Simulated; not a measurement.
# Te4Pt2Br2, PBE: a self-consistent calculation at fixed positions

Program: an electronic-structure code (development build), plane waves with its own PAW datasets. The cell is a known structure type with other elements put in, then strained and with its atoms displaced. It was generated, and needn't be a real material.

## Input

Lengths are in Å, energies in eV and positions fractional. Keys for the starting density, mixing and convergence are left out.

```yaml
crystal:
  lattice:
    - [3.971269, -0.000223, 0.005013]
    - [1.985964, -6.026826, -0.032881]
    - [-0.01094, -0.052323, -8.724932]
  atoms:
    - { symbol: Te, position: [0.606563, 0.734363, 0.936648] }
    - { symbol: Te, position: [0.302967, 0.231458, 0.421646] }
    - { symbol: Te, position: [0.415835, 0.1681, 0.030509] }
    - { symbol: Te, position: [0.564715, 0.76881, 0.556455] }
    - { symbol: Pt, position: [0.056392, 0.849021, 0.740385] }
    - { symbol: Pt, position: [0.912509, 0.152973, 0.237546] }
    - { symbol: Br, position: [0.832877, 0.350573, 0.763378] }
    - { symbol: Br, position: [0.192683, 0.687447, 0.247898] }
kpoints:
  mp_grid: { grid: [5, 3, 2], shift: [0.0, 0.0, 0.5] }
magnetization:
  spin_polarized: false
scf:
  occupations: { method: fermi_dirac, width: 0.01 }
  lower_state_search: "off"
hamiltonian:
  pseudopotentials: { kind: paw }
  xc: pbe
basis:
  ecutwfc: 420
```

## Result

- Free energy: -58532.4411 eV per cell, -7316.5551 eV per atom (its zero depends on the PAW datasets)
- Energy extrapolated to zero smearing: -58532.4387 eV per cell
- Valence electrons: 114
- k-points at the start of the run: 15
- Spin: not polarised

Electrons near each atom are the smooth valence density's integral over a sphere (radii in Å: Te 1.40, Pt 1.40, Br 1.40). The spheres may overlap, only waves up to 11 Å⁻¹ are summed, and the values aren't ionic charges.

| Atom | Electrons |
|---|---|
| Te 1 | 14.07 |
| Te 2 | 14.14 |
| Te 3 | 14.10 |
| Te 4 | 14.07 |
| Pt 5 | 17.04 |
| Pt 6 | 17.09 |
| Br 7 | 6.06 |
| Br 8 | 6.00 |

Long-wave Fourier components of the smooth valence density, as its integral over the cell times exp(-iG·r), in electrons:

| h k l | d, Å | Re | Im |
|---|---|---|---|
| 0 0 1 | 8.725 | 2.15 | 1.06 |
| 0 1 0 | 6.026 | 21.2 | 2.22 |
| 0 1 1 | 4.986 | -30.6 | -4.62 |
| 0 1 -1 | 4.931 | 34.8 | 0.85 |
| 0 0 2 | 4.362 | -1.68 | 2.99 |
| 1 1 0 | 3.772 | -4.80 | -9.73 |
| 1 0 0 | 3.772 | -5.40 | -2.86 |
| 0 1 2 | 3.554 | 0.06 | -4.28 |
| 0 1 -2 | 3.514 | -9.62 | 5.24 |
| 1 0 -1 | 3.470 | 1.19 | 8.19 |
| 1 1 1 | 3.464 | 2.68 | 2.83 |
| 1 1 -1 | 3.461 | -2.23 | 2.15 |
| 1 0 1 | 3.454 | -9.39 | 4.99 |
| 0 2 0 | 3.013 | -42.4 | -9.03 |

This state isn't known to be the ground state.
